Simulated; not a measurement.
# Hg4P3O16Li4, r2SCAN: a self-consistent calculation at fixed positions

Program: an electronic-structure code (development build), plane waves with its own PAW datasets. The cell is a crystal's, with a point defect. It was generated, and needn't be a real material.

## Input

Lengths are in Å, energies in eV and positions fractional. Keys for the starting density, mixing and convergence are left out.

```yaml
crystal:
  lattice:
    - [8.953206, 0.104103, -0.070618]
    - [0.052052, 4.537081, -0.027406]
    - [-0.061872, -0.048024, 8.209838]
  atoms:
    - { symbol: Hg, position: [0.248512, 0.00159, 0.150443] }
    - { symbol: Hg, position: [0.745331, 0.992867, 0.154725] }
    - { symbol: Hg, position: [0.992972, 0.500895, 0.830693] }
    - { symbol: Hg, position: [0.492977, 0.495931, 0.843165] }
    - { symbol: P, position: [0.500781, 0.49088, 0.251009] }
    - { symbol: P, position: [0.249379, 0.003037, 0.738808] }
    - { symbol: P, position: [0.756063, 0.989098, 0.733148] }
    - { symbol: O, position: [0.093518, 0.314964, 0.133245] }
    - { symbol: O, position: [0.596877, 0.319586, 0.141397] }
    - { symbol: O, position: [0.158385, 0.817457, 0.848259] }
    - { symbol: O, position: [0.652843, 0.818861, 0.853805] }
    - { symbol: O, position: [0.40658, 0.676742, 0.136202] }
    - { symbol: O, position: [0.903545, 0.685869, 0.138795] }
    - { symbol: O, position: [0.343067, 0.200958, 0.857066] }
    - { symbol: O, position: [0.840382, 0.181149, 0.864535] }
    - { symbol: O, position: [0.094742, 0.695379, 0.36951] }
    - { symbol: O, position: [0.604638, 0.692669, 0.368956] }
    - { symbol: O, position: [0.352276, 0.804494, 0.631553] }
    - { symbol: O, position: [0.84813, 0.796436, 0.63022] }
    - { symbol: O, position: [0.401161, 0.304051, 0.36955] }
    - { symbol: O, position: [0.900751, 0.299447, 0.370101] }
    - { symbol: O, position: [0.156506, 0.190636, 0.632195] }
    - { symbol: O, position: [0.647802, 0.1997, 0.61954] }
    - { symbol: Li, position: [0.25028, 0.512706, 0.505781] }
    - { symbol: Li, position: [0.749624, 0.500425, 0.494265] }
    - { symbol: Li, position: [0.002358, 0.993279, 0.503376] }
    - { symbol: Li, position: [0.500827, 0.010533, 0.502329] }
kpoints:
  mp_grid: { grid: [2, 4, 3], shift: [0.0, 0.5, 0.5] }
magnetization:
  spin_polarized: false
scf:
  occupations: { method: fermi_dirac }
  lower_state_search: "off"
hamiltonian:
  pseudopotentials: { kind: paw }
  xc: r2scan
basis:
  ecutwfc: 500
```

## Result

- Free energy: -67499.3147 eV per cell, -2499.9746 eV per atom (its zero depends on the PAW datasets)
- Energy extrapolated to zero smearing: -67499.0399 eV per cell
- Valence electrons: 203
- k-points at the start of the run: 12
- Spin: not polarised

Electrons near each atom are the smooth valence density's integral over a sphere (radii in Å: Hg 1.40, P 1.39, O 0.95, Li 1.40). The spheres may overlap, only waves up to 11 Å⁻¹ are summed, and the values aren't ionic charges.

| Atom | Electrons |
|---|---|
| Hg 1 | 18.65 |
| Hg 2 | 18.70 |
| Hg 3 | 18.53 |
| Hg 4 | 18.69 |
| P 5 | 9.73 |
| P 6 | 10.25 |
| P 7 | 9.37 |
| O 8 | 5.37 |
| O 9 | 6.05 |
| O 10 | 5.96 |
| O 11 | 5.87 |
| O 12 | 5.98 |
| O 13 | 5.37 |
| O 14 | 5.96 |
| O 15 | 5.88 |
| O 16 | 5.30 |
| O 17 | 5.83 |
| O 18 | 5.92 |
| O 19 | 6.01 |
| O 20 | 5.85 |
| O 21 | 5.30 |
| O 22 | 6.01 |
| O 23 | 5.83 |
| Li 24 | 3.59 |
| Li 25 | 3.88 |
| Li 26 | 3.63 |
| Li 27 | 3.81 |

Long-wave Fourier components of the smooth valence density, as its integral over the cell times exp(-iG·r), in electrons:

| h k l | d, Å | Re | Im |
|---|---|---|---|
| 1 0 0 | 8.951 | -4.95 | 0.31 |
| 0 0 1 | 8.209 | 26.3 | 5.89 |
| 1 0 -1 | 6.096 | -2.60 | -5.14 |
| 1 0 1 | 6.004 | 0.61 | 3.61 |
| 0 1 0 | 4.536 | 2.18 | 0.06 |
| 2 0 0 | 4.475 | -3.55 | 1.51 |
| 0 0 2 | 4.104 | -33.4 | -3.01 |
| 1 1 0 | 4.084 | 1.53 | 1.10 |
| 1 -1 0 | 4.009 | 4.47 | -1.32 |
| 0 1 -1 | 3.990 | 0.79 | 19.7 |
| 2 0 -1 | 3.955 | 1.99 | -19.7 |
| 0 1 1 | 3.951 | 0.54 | -20.3 |
| 2 0 1 | 3.904 | -4.40 | 22.2 |
| 1 0 -2 | 3.752 | 1.05 | 0.84 |

This state isn't known to be the ground state.
